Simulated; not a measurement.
# Sm2Pd2K2O6, PBE: a self-consistent calculation at fixed positions

Program: an electronic-structure code (development build), plane waves with its own PAW datasets. The cell is disordered. It was generated, and needn't be a real material.

## Input

Lengths are in Å, energies in eV and positions fractional. Keys for the starting density, mixing and convergence are left out.

```yaml
crystal:
  lattice:
    - [5.863419, -0.084267, 0.469243]
    - [-1.532473, 6.435841, 0.591652]
    - [-1.013346, 1.152832, 5.196258]
  atoms:
    - { symbol: Sm, position: [0.726002, 0.386322, 0.714769] }
    - { symbol: Sm, position: [0.261818, 0.575711, 0.569302] }
    - { symbol: Pd, position: [0.013218, 0.39557, 0.177599] }
    - { symbol: Pd, position: [0.571361, 0.265721, 0.24712] }
    - { symbol: K, position: [0.083206, 0.904896, 0.797776] }
    - { symbol: K, position: [0.563834, 0.726294, 0.044661] }
    - { symbol: O, position: [0.483514, 0.060987, 0.630735] }
    - { symbol: O, position: [0.212069, 0.933474, 0.264848] }
    - { symbol: O, position: [0.842917, 0.153499, 0.503128] }
    - { symbol: O, position: [0.44265, 0.069601, 0.007463] }
    - { symbol: O, position: [0.8064, 0.075632, 0.087119] }
    - { symbol: O, position: [0.508785, 0.926806, 0.338187] }
kpoints:
  mp_grid: { grid: [3, 3, 4], shift: [0.5, 0.5, 0.5] }
magnetization:
  spin_polarized: false
scf:
  occupations: { method: fermi_dirac }
  lower_state_search: "off"
hamiltonian:
  pseudopotentials: { kind: paw }
  xc: pbe
basis:
  ecutwfc: 420
```

## Result

- Free energy: -36890.6674 eV per cell, -3074.2223 eV per atom (its zero depends on the PAW datasets)
- Energy extrapolated to zero smearing: -36889.8939 eV per cell
- Valence electrons: 122
- k-points at the start of the run: 18
- Spin: not polarised

Electrons near each atom are the smooth valence density's integral over a sphere (radii in Å: Sm 1.40, Pd 1.40, K 1.40, O 0.95). The spheres may overlap, only waves up to 11 Å⁻¹ are summed, and the values aren't ionic charges.

| Atom | Electrons |
|---|---|
| Sm 1 | 13.86 |
| Sm 2 | 13.79 |
| Pd 3 | 17.28 |
| Pd 4 | 17.55 |
| K 5 | 7.98 |
| K 6 | 8.03 |
| O 7 | 5.47 |
| O 8 | 5.40 |
| O 9 | 5.51 |
| O 10 | 5.46 |
| O 11 | 5.43 |
| O 12 | 5.47 |

Long-wave Fourier components of the smooth valence density, as its integral over the cell times exp(-iG·r), in electrons:

| h k l | d, Å | Re | Im |
|---|---|---|---|
| 0 1 0 | 6.116 | -2.44 | -23.7 |
| 1 0 0 | 5.712 | -11.5 | 6.86 |
| 0 0 1 | 5.102 | -0.38 | -15.9 |
| 0 1 1 | 4.730 | -8.49 | -3.07 |
| 1 -1 0 | 4.702 | -37.2 | -2.00 |
| 1 -1 -1 | 4.060 | -0.51 | -12.7 |
| 1 0 -1 | 3.877 | 2.31 | 3.77 |
| 1 1 0 | 3.792 | 11.4 | 0.36 |
| 1 0 1 | 3.737 | 3.72 | 10.3 |
| 0 1 -1 | 3.418 | 17.7 | 2.51 |
| 1 1 1 | 3.333 | -10.9 | 3.29 |
| 0 2 1 | 3.094 | 3.51 | 18.6 |
| 1 -1 1 | 3.063 | 13.0 | 5.95 |
| 0 2 0 | 3.058 | 8.01 | 11.3 |

This state isn't known to be the ground state.
